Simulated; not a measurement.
# Sn2F6, a composed functional: a self-consistent calculation at fixed positions

Program: an electronic-structure code (development build), plane waves with its own PAW datasets. The cell is strained, with displaced atoms. It was generated, and needn't be a real material.

## Input

Lengths are in Å, energies in eV and positions fractional. Keys for the starting density, mixing and convergence are left out.

```yaml
crystal:
  lattice:
    - [0.210659, 3.969435, 3.967482]
    - [4.069468, 0.10228, 4.075861]
    - [4.240038, 4.248384, -0.068291]
  atoms:
    - { symbol: Sn, position: [0.995674, 0.004448, 0.032454] }
    - { symbol: Sn, position: [0.536169, 0.494214, 0.489844] }
    - { symbol: F, position: [0.728785, 0.28894, 0.24928] }
    - { symbol: F, position: [0.285789, 0.711943, 0.28775] }
    - { symbol: F, position: [0.280488, 0.731812, 0.71511] }
    - { symbol: F, position: [0.729705, 0.276852, 0.71329] }
    - { symbol: F, position: [0.28183, 0.298994, 0.717098] }
    - { symbol: F, position: [0.724643, 0.726494, 0.246482] }
kpoints:
  mp_grid: { grid: [4, 4, 4], shift: [0.5, 0.5, 0.5] }
magnetization:
  spin_polarized: false
scf:
  occupations: { method: fermi_dirac }
  lower_state_search: "off"
hamiltonian:
  pseudopotentials: { kind: paw }
  xc: { exchange: { b88: 0.43, rpw86: 0.57 }, correlation: lyp }
basis:
  ecutwfc: 420
```

## Result

- Free energy: -16995.6137 eV per cell, -2124.4517 eV per atom (its zero depends on the PAW datasets)
- Energy extrapolated to zero smearing: -16995.6137 eV per cell
- Valence electrons: 70
- k-points at the start of the run: 32
- Spin: not polarised

Electrons near each atom are the smooth valence density's integral over a sphere (radii in Å: Sn 1.40, F 0.96). The spheres may overlap, only waves up to 11 Å⁻¹ are summed, and the values aren't ionic charges.

| Atom | Electrons |
|---|---|
| Sn 1 | 12.15 |
| Sn 2 | 15.04 |
| F 3 | 6.88 |
| F 4 | 6.85 |
| F 5 | 6.80 |
| F 6 | 6.91 |
| F 7 | 6.83 |
| F 8 | 6.91 |

Long-wave Fourier components of the smooth valence density, as its integral over the cell times exp(-iG·r), in electrons:

| h k l | d, Å | Re | Im |
|---|---|---|---|
| 0 0 1 | 4.878 | -5.60 | -2.99 |
| 1 1 1 | 4.770 | -8.22 | -0.84 |
| 0 1 0 | 4.612 | -7.60 | -0.31 |
| 1 0 0 | 4.449 | -6.14 | 2.64 |
| 1 1 0 | 4.053 | 32.9 | -2.03 |
| 1 0 1 | 4.041 | 32.6 | -0.50 |
| 0 1 1 | 4.036 | 32.0 | -1.00 |
| 1 1 2 | 3.001 | 5.49 | -3.54 |
| 0 1 -1 | 2.927 | 6.38 | 0.89 |
| 1 2 1 | 2.878 | 6.67 | -1.21 |
| 1 0 -1 | 2.841 | 5.16 | 1.91 |
| 2 1 1 | 2.800 | 6.11 | -3.45 |
| 1 -1 0 | 2.730 | 5.59 | -0.48 |
| 1 0 2 | 2.532 | 4.96 | -2.37 |

This state isn't known to be the ground state.
